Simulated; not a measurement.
# O2NiNa, r2SCAN0: a self-consistent calculation at fixed positions

Program: an electronic-structure code (development build), plane waves with its own PAW datasets. The cell is strained, with displaced atoms. It was generated, and needn't be a real material.

## Input

Lengths are in Å, energies in eV and positions fractional. Keys for the starting density, mixing and convergence are left out.

```yaml
crystal:
  lattice:
    - [0.032987, 2.854997, 0.092484]
    - [2.650786, -1.396761, -0.044342]
    - [-0.695184, 1.250024, -5.586279]
  atoms:
    - { symbol: O, position: [0.27859, 0.756737, 0.200283] }
    - { symbol: O, position: [0.759017, 0.222118, 0.775603] }
    - { symbol: Ni, position: [0.998365, 0.955768, 0.994783] }
    - { symbol: Na, position: [0.5135, 0.517065, 0.499606] }
kpoints:
  mp_grid: { grid: [5, 5, 2], shift: [0, 0, 0] }
magnetization:
  spin_polarized: false
scf:
  occupations: { method: methfessel_paxton, width: 0.0412 }
hamiltonian:
  pseudopotentials: { kind: paw }
  xc: r2scan0
basis:
  ecutwfc: 500
```

## Result

The hybrid ran on the mesh above. Its free energy and density were then corrected to a 7×7×3 mesh, by adding the change that an r2SCAN run showed between the two meshes.

- Free energy: -8465.7586 eV per cell, -2116.4397 eV per atom (its zero depends on the PAW datasets)
- Valence electrons: 39
- k-points at the start of the run: 26
- Spin: not polarised

Electrons near each atom are the smooth valence density's integral over a sphere (radii in Å: O 0.95, Ni 1.38, Na 1.40). The spheres may overlap, only waves up to 11 Å⁻¹ are summed, and the values aren't ionic charges.

| Atom | Electrons |
|---|---|
| O 1 | 5.65 |
| O 2 | 5.63 |
| Ni 3 | 17.76 |
| Na 4 | 8.51 |

Long-wave Fourier components of the smooth valence density, as its integral over the cell times exp(-iG·r), in electrons:

| h k l | d, Å | Re | Im |
|---|---|---|---|
| 0 0 1 | 5.624 | 10.9 | 0.73 |
| 0 0 2 | 2.812 | 11.8 | -0.29 |
| 0 1 0 | 2.646 | 6.67 | 4.17 |
| 1 0 0 | 2.527 | 5.62 | 0.70 |
| 0 1 -1 | 2.518 | 10.6 | 2.37 |
| 1 -1 1 | 2.437 | 3.53 | -2.71 |
| 1 -1 0 | 2.432 | 10.2 | -1.65 |
| 1 0 1 | 2.406 | 10.5 | 0.33 |
| 0 1 1 | 2.286 | 23.7 | 3.91 |
| 1 0 -1 | 2.216 | 23.5 | -2.01 |
| 1 -1 2 | 2.081 | 21.6 | -2.20 |
| 1 -1 -1 | 2.072 | 3.66 | -3.01 |
| 0 1 -2 | 2.060 | 1.70 | 3.19 |
| 1 0 2 | 1.991 | 2.75 | 1.15 |

This state isn't known to be the ground state.
